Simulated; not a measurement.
# BiCl4Cu2S2, PBE: a self-consistent calculation at fixed positions

Program: an electronic-structure code (development build), plane waves with its own PAW datasets. The cell is a crystal's, with a point defect. It was generated, and needn't be a real material.

## Input

Lengths are in Å, energies in eV and positions fractional. Keys for the starting density, mixing and convergence are left out.

```yaml
crystal:
  lattice:
    - [3.983843, -0.003599, -0.000955]
    - [1.997718, -6.35813, 0.023908]
    - [0.002069, 0.032793, -8.553417]
  atoms:
    - { symbol: Bi, position: [0.687325, 0.596504, 0.249254] }
    - { symbol: Cl, position: [0.349832, 0.296839, 0.438966] }
    - { symbol: Cl, position: [0.638505, 0.705825, 0.938718] }
    - { symbol: Cl, position: [0.650142, 0.69447, 0.564614] }
    - { symbol: Cl, position: [0.351173, 0.295494, 0.063403] }
    - { symbol: Cu, position: [0.012041, 0.994252, 0.492197] }
    - { symbol: Cu, position: [0.017886, 0.012122, 0.994478] }
    - { symbol: S, position: [0.937008, 0.122038, 0.746612] }
    - { symbol: S, position: [0.038387, 0.890746, 0.261822] }
kpoints:
  mp_grid: { grid: [5, 3, 2], shift: [0.0, 0.5, 0.5] }
magnetization:
  spin_polarized: false
scf:
  occupations: { method: fermi_dirac }
  lower_state_search: "off"
hamiltonian:
  pseudopotentials: { kind: paw }
  xc: pbe
basis:
  ecutwfc: 420
```

## Result

- Free energy: -31771.0038 eV per cell, -3530.1115 eV per atom (its zero depends on the PAW datasets)
- Energy extrapolated to zero smearing: -31770.8419 eV per cell
- Valence electrons: 93
- k-points at the start of the run: 15
- Spin: not polarised

Electrons near each atom are the smooth valence density's integral over a sphere (radii in Å: Bi 1.40, Cl 1.28, Cu 1.40, S 1.32). The spheres may overlap, only waves up to 11 Å⁻¹ are summed, and the values aren't ionic charges.

| Atom | Electrons |
|---|---|
| Bi 1 | 12.54 |
| Cl 2 | 6.10 |
| Cl 3 | 6.10 |
| Cl 4 | 6.09 |
| Cl 5 | 6.11 |
| Cu 6 | 18.46 |
| Cu 7 | 18.20 |
| S 8 | 5.04 |
| S 9 | 5.45 |

Long-wave Fourier components of the smooth valence density, as its integral over the cell times exp(-iG·r), in electrons:

| h k l | d, Å | Re | Im |
|---|---|---|---|
| 0 0 1 | 8.553 | -0.43 | -13.6 |
| 0 1 0 | 6.356 | 25.2 | 5.98 |
| 0 1 -1 | 5.121 | -4.46 | -10.6 |
| 0 1 1 | 5.083 | 4.40 | 6.84 |
| 0 0 2 | 4.277 | 28.4 | 2.84 |
| 1 1 0 | 3.804 | 25.1 | -12.9 |
| 1 0 0 | 3.800 | 23.4 | 6.08 |
| 0 1 -2 | 3.561 | 30.1 | -8.88 |
| 0 1 2 | 3.536 | 29.3 | -2.46 |
| 1 1 -1 | 3.478 | 0.42 | -4.32 |
| 1 0 1 | 3.476 | 0.57 | 2.36 |
| 1 1 1 | 3.473 | -1.51 | -0.56 |
| 1 0 -1 | 3.469 | -1.81 | -3.54 |
| 0 2 0 | 3.178 | 20.6 | -9.06 |

This state isn't known to be the ground state.
